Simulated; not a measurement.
# O10Mo2V2, revPBE: a self-consistent calculation at fixed positions

Program: an electronic-structure code (development build), plane waves with its own PAW datasets. The cell matches entry 1535988 of the Crystallography Open Database, at 0.995 times its volume per atom.

## Input

Lengths are in Å, energies in eV and positions fractional. Keys for the starting density, mixing and convergence are left out.

```yaml
crystal:
  lattice:
    - [6.597112, 0.0, 0.0]
    - [0.0, 6.597112, 0.0]
    - [0.0, 0.0, 4.257702]
  atoms:
    - { symbol: O, position: [0.25, 0.25, 0.2327] }
    - { symbol: O, position: [0.75, 0.75, 0.7673] }
    - { symbol: O, position: [0.7034, 0.4623, 0.2597] }
    - { symbol: O, position: [0.0377, 0.7034, 0.2597] }
    - { symbol: O, position: [0.7966, 0.0377, 0.2597] }
    - { symbol: O, position: [0.4623, 0.7966, 0.2597] }
    - { symbol: O, position: [0.2966, 0.5377, 0.7403] }
    - { symbol: O, position: [0.9623, 0.2966, 0.7403] }
    - { symbol: O, position: [0.2034, 0.9623, 0.7403] }
    - { symbol: O, position: [0.5377, 0.2034, 0.7403] }
    - { symbol: Mo, position: [0.25, 0.75, 0.5] }
    - { symbol: Mo, position: [0.75, 0.25, 0.5] }
    - { symbol: V, position: [0.25, 0.25, 0.8395] }
    - { symbol: V, position: [0.75, 0.75, 0.1605] }
kpoints:
  mp_grid: { grid: [3, 3, 4], shift: [0.0, 0.0, 0.0] }
magnetization:
  spin_polarized: false
scf:
  occupations: { method: tetrahedron }
  lower_state_search: "off"
hamiltonian:
  pseudopotentials: { kind: paw }
  xc: revpbe
basis:
  ecutwfc: 420
```

## Result

- Free energy: -21445.1773 eV per cell, -1531.7984 eV per atom (its zero depends on the PAW datasets)
- Valence electrons: 114
- k-points at the start of the run: 9
- Spin: not polarised

Electrons near each atom are the smooth valence density's integral over a sphere (radii in Å: O 0.95, Mo 1.40, V 1.40). The spheres may overlap, only waves up to 11 Å⁻¹ are summed, and the values aren't ionic charges.

| Atom | Electrons |
|---|---|
| O 1 | 5.63 |
| O 2 | 5.63 |
| O 3 | 5.78 |
| O 4 | 5.78 |
| O 5 | 5.78 |
| O 6 | 5.78 |
| O 7 | 5.78 |
| O 8 | 5.78 |
| O 9 | 5.78 |
| O 10 | 5.78 |
| Mo 11 | 14.47 |
| Mo 12 | 14.47 |
| V 13 | 13.35 |
| V 14 | 13.35 |

Long-wave Fourier components of the smooth valence density, as its integral over the cell times exp(-iG·r), in electrons:

| h k l | d, Å | Re | Im |
|---|---|---|---|
| 1 1 0 | 4.665 | -0.96 | 0.00 |
| 1 -1 0 | 4.665 | 0.96 | 0.00 |
| 0 0 1 | 4.258 | -10.4 | 0.00 |
| 0 1 1 | 3.577 | 19.8 | 0.00 |
| 0 1 -1 | 3.577 | -19.8 | 0.00 |
| 1 0 1 | 3.577 | 19.8 | 0.00 |
| 1 0 -1 | 3.577 | -19.8 | 0.00 |
| 0 2 0 | 3.299 | -41.9 | 0.00 |
| 2 0 0 | 3.299 | -41.9 | 0.00 |
| 1 1 1 | 3.145 | -26.3 | 0.00 |
| 1 1 -1 | 3.145 | -26.3 | 0.00 |
| 1 -1 1 | 3.145 | 26.3 | 0.00 |
| 1 -1 -1 | 3.145 | 26.3 | 0.00 |
| 0 2 1 | 2.608 | 4.01 | 0.00 |

This state isn't known to be the ground state.
